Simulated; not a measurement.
# O2S6Na6As2, a composed functional: a self-consistent calculation at fixed positions

Program: an electronic-structure code (development build), plane waves with its own PAW datasets. The cell is a crystal's, with a point defect. It was generated, and needn't be a real material.

## Input

Lengths are in Å, energies in eV and positions fractional. Keys for the starting density, mixing and convergence are left out.

```yaml
crystal:
  lattice:
    - [4.673459, 5.548005, 0.086038]
    - [4.878895, -5.71722, 0.04967]
    - [-0.08465, -0.018686, -5.928317]
  atoms:
    - { symbol: O, position: [0.771149, 0.187038, 0.385976] }
    - { symbol: O, position: [0.207597, 0.795422, 0.876255] }
    - { symbol: S, position: [0.623687, 0.376013, 0.736694] }
    - { symbol: S, position: [0.396927, 0.62735, 0.221717] }
    - { symbol: Na, position: [0.3247, 0.097543, 0.763114] }
    - { symbol: Na, position: [0.686944, 0.920271, 0.262151] }
    - { symbol: Na, position: [0.899605, 0.688854, 0.755952] }
    - { symbol: Na, position: [0.071934, 0.310402, 0.241231] }
    - { symbol: S, position: [0.681456, 0.959308, 0.769573] }
    - { symbol: S, position: [0.310711, 0.050619, 0.285574] }
    - { symbol: As, position: [0.024663, 0.303023, 0.777817] }
    - { symbol: S, position: [0.961042, 0.703242, 0.288756] }
    - { symbol: S, position: [0.805406, 0.209452, 0.656708] }
    - { symbol: As, position: [0.21114, 0.792396, 0.159573] }
    - { symbol: Na, position: [0.356535, 0.66333, 0.724893] }
    - { symbol: Na, position: [0.622589, 0.376736, 0.212771] }
kpoints:
  mp_grid: { grid: [3, 3, 3], shift: [0.5, 0.5, 0.0] }
magnetization:
  spin_polarized: false
scf:
  occupations: { method: fermi_dirac }
  lower_state_search: "off"
hamiltonian:
  pseudopotentials: { kind: paw }
  xc:
    exchange: { pbe: { weight: 1.0, kappa: 1.26, mu: 0.2587 } }
    correlation: pbesol
basis:
  ecutwfc: 420
```

## Result

- Free energy: -25390.4399 eV per cell, -1586.9025 eV per atom (its zero depends on the PAW datasets)
- Energy extrapolated to zero smearing: -25390.4399 eV per cell
- Valence electrons: 132
- k-points at the start of the run: 14
- Spin: not polarised

Electrons near each atom are the smooth valence density's integral over a sphere (radii in Å: O 0.95, S 1.32, Na 1.40, As 1.40). The spheres may overlap, only waves up to 11 Å⁻¹ are summed, and the values aren't ionic charges.

| Atom | Electrons |
|---|---|
| O 1 | 5.82 |
| O 2 | 5.88 |
| S 3 | 5.57 |
| S 4 | 5.66 |
| Na 5 | 8.31 |
| Na 6 | 8.40 |
| Na 7 | 8.31 |
| Na 8 | 8.28 |
| S 9 | 5.48 |
| S 10 | 5.54 |
| As 11 | 15.00 |
| S 12 | 5.64 |
| S 13 | 7.28 |
| As 14 | 15.82 |
| Na 15 | 8.77 |
| Na 16 | 8.33 |

Long-wave Fourier components of the smooth valence density, as its integral over the cell times exp(-iG·r), in electrons:

| h k l | d, Å | Re | Im |
|---|---|---|---|
| 0 1 0 | 7.414 | 3.15 | 0.69 |
| 1 0 0 | 7.155 | 10.2 | -8.07 |
| 0 0 1 | 5.926 | 6.76 | 1.83 |
| 1 -1 0 | 5.630 | -25.9 | 3.95 |
| 1 1 0 | 4.772 | 12.2 | -8.28 |
| 0 1 -1 | 4.669 | -9.27 | 15.1 |
| 1 0 -1 | 4.623 | 1.60 | -22.0 |
| 0 1 1 | 4.590 | 6.52 | 6.99 |
| 1 0 1 | 4.507 | 3.11 | -7.97 |
| 1 -1 -1 | 4.096 | -0.42 | -8.56 |
| 1 -1 1 | 4.067 | -6.24 | -4.65 |
| 1 1 -1 | 3.770 | -3.97 | 7.99 |
| 0 2 0 | 3.707 | -33.4 | 8.02 |
| 1 1 1 | 3.666 | 12.3 | -14.4 |

This state isn't known to be the ground state.
